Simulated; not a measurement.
# SbPb2, PBEsol: a self-consistent calculation at fixed positions

Program: an electronic-structure code (development build), plane waves with its own PAW datasets. The cell is a known structure type with other elements put in, then strained and with its atoms displaced. It was generated, and needn't be a real material.

## Input

Lengths are in Å, energies in eV and positions fractional. Keys for the starting density, mixing and convergence are left out.

```yaml
crystal:
  lattice:
    - [-0.083635, 3.673156, 3.621377]
    - [3.672854, -0.017197, 3.554939]
    - [3.705297, 3.639161, -0.04964]
  atoms:
    - { symbol: Sb, position: [0.968092, 0.004137, 0.020047] }
    - { symbol: Pb, position: [0.268565, 0.264723, 0.223372] }
    - { symbol: Pb, position: [0.751242, 0.744375, 0.734252] }
kpoints:
  mp_grid: { grid: [4, 4, 4], shift: [0.0, 0.5, 0.5] }
magnetization:
  spin_polarized: false
scf:
  occupations: { method: fermi_dirac }
  lower_state_search: "off"
hamiltonian:
  pseudopotentials: { kind: paw }
  xc: pbesol
basis:
  ecutwfc: 420
```

## Result

- Free energy: -29917.4126 eV per cell, -9972.4709 eV per atom (its zero depends on the PAW datasets)
- Energy extrapolated to zero smearing: -29917.3680 eV per cell
- Valence electrons: 43
- k-points at the start of the run: 32
- Spin: not polarised

Electrons near each atom are the smooth valence density's integral over a sphere (radii in Å: Sb 1.40, Pb 1.40). The spheres may overlap, only waves up to 11 Å⁻¹ are summed, and the values aren't ionic charges.

| Atom | Electrons |
|---|---|
| Sb 1 | 13.09 |
| Pb 2 | 11.98 |
| Pb 3 | 11.98 |

Long-wave Fourier components of the smooth valence density, as its integral over the cell times exp(-iG·r), in electrons:

| h k l | d, Å | Re | Im |
|---|---|---|---|
| 1 0 0 | 4.306 | 9.96 | 2.31 |
| 0 0 1 | 4.254 | 11.8 | -1.31 |
| 0 1 0 | 4.204 | 9.88 | -0.24 |
| 1 1 1 | 4.179 | 12.7 | 0.62 |
| 0 1 1 | 3.729 | -7.74 | -3.44 |
| 1 0 1 | 3.664 | -7.55 | -0.50 |
| 1 1 0 | 3.612 | -7.43 | 3.35 |
| 1 0 -1 | 2.636 | 20.0 | 0.06 |
| 1 -1 0 | 2.632 | 20.5 | 1.35 |
| 1 1 2 | 2.596 | 20.2 | 1.59 |
| 2 1 1 | 2.578 | 19.8 | 1.65 |
| 0 1 -1 | 2.567 | 19.8 | -1.22 |
| 1 2 1 | 2.554 | 19.9 | 0.34 |
| 1 -1 -1 | 2.268 | 6.54 | 2.28 |

This state isn't known to be the ground state.
